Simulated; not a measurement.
# Er2Pt6, PBE: a self-consistent calculation at fixed positions

Program: an electronic-structure code (development build), plane waves with its own PAW datasets. The cell matches entry 1524324 of the Crystallography Open Database, at 0.997 times its volume per atom.

## Input

Lengths are in Å, energies in eV and positions fractional. Keys for the starting density, mixing and convergence are left out.

```yaml
crystal:
  lattice:
    - [4.04778523, 0.0, 0.0]
    - [0.0, 4.04778523, 0.0]
    - [0.0, 0.0, 8.09557046]
  atoms:
    - { symbol: Er, position: [0.0, 0.0, 0.0] }
    - { symbol: Er, position: [0.0, 0.0, 0.5] }
    - { symbol: Pt, position: [0.0, 0.5, 0.25] }
    - { symbol: Pt, position: [0.0, 0.5, 0.75] }
    - { symbol: Pt, position: [0.5, 0.0, 0.25] }
    - { symbol: Pt, position: [0.5, 0.0, 0.75] }
    - { symbol: Pt, position: [0.5, 0.5, 0.0] }
    - { symbol: Pt, position: [0.5, 0.5, 0.5] }
kpoints:
  mp_grid: { grid: [5, 5, 3], shift: [0.0, 0.0, 0.0] }
magnetization:
  spin_polarized: true
scf:
  occupations: { method: fermi_dirac, width: 0.141 }
hamiltonian:
  pseudopotentials: { kind: paw }
  xc: pbe
basis:
  ecutwfc: 420
```

## Result

- Free energy: -99319.7847 eV per cell, -12414.9731 eV per atom (its zero depends on the PAW datasets)
- Energy extrapolated to zero smearing: -99319.5536 eV per cell
- Valence electrons: 152
- k-points at the start of the run: 38 (the crystal's symmetry wasn't imposed)
- Spin: collinear
- Total spin moment of the cell: about 5.8 μB

Electrons near each atom are the smooth valence density's integral over a sphere (radii in Å: Er 1.40, Pt 1.40). The spheres may overlap, only waves up to 11 Å⁻¹ are summed, and the values aren't ionic charges. The spin moments are the program's own, from other spheres that don't overlap.

| Atom | Electrons | Spin moment, μB |
|---|---|---|
| Er 1 | 20.24 | 2.78 |
| Er 2 | 20.24 | 2.78 |
| Pt 3 | 17.06 | 0.04 |
| Pt 4 | 17.06 | 0.04 |
| Pt 5 | 17.06 | 0.04 |
| Pt 6 | 17.06 | 0.04 |
| Pt 7 | 17.06 | 0.04 |
| Pt 8 | 17.06 | 0.04 |

Long-wave Fourier components of the smooth valence density, as its integral over the cell times exp(-iG·r), in electrons:

| h k l | d, Å | Re | Im |
|---|---|---|---|
| 0 0 2 | 4.048 | 7.10 | 0.00 |
| 0 1 0 | 4.048 | 7.09 | 0.00 |
| 1 0 0 | 4.048 | 7.09 | 0.00 |
| 0 1 2 | 2.862 | 7.23 | 0.00 |
| 0 1 -2 | 2.862 | 7.23 | 0.00 |
| 1 0 2 | 2.862 | 7.23 | 0.00 |
| 1 0 -2 | 2.862 | 7.23 | 0.00 |
| 1 1 0 | 2.862 | 7.22 | 0.00 |
| 1 -1 0 | 2.862 | 7.22 | 0.00 |
| 1 1 2 | 2.337 | 72.4 | 0.00 |
| 1 1 -2 | 2.337 | 72.4 | 0.00 |
| 1 -1 2 | 2.337 | 72.4 | 0.00 |
| 1 -1 -2 | 2.337 | 72.4 | 0.00 |
| 0 0 4 | 2.024 | 59.5 | 0.00 |

This state isn't known to be the ground state. An open f shell has many self-consistent states, and a run often ends in a higher one.
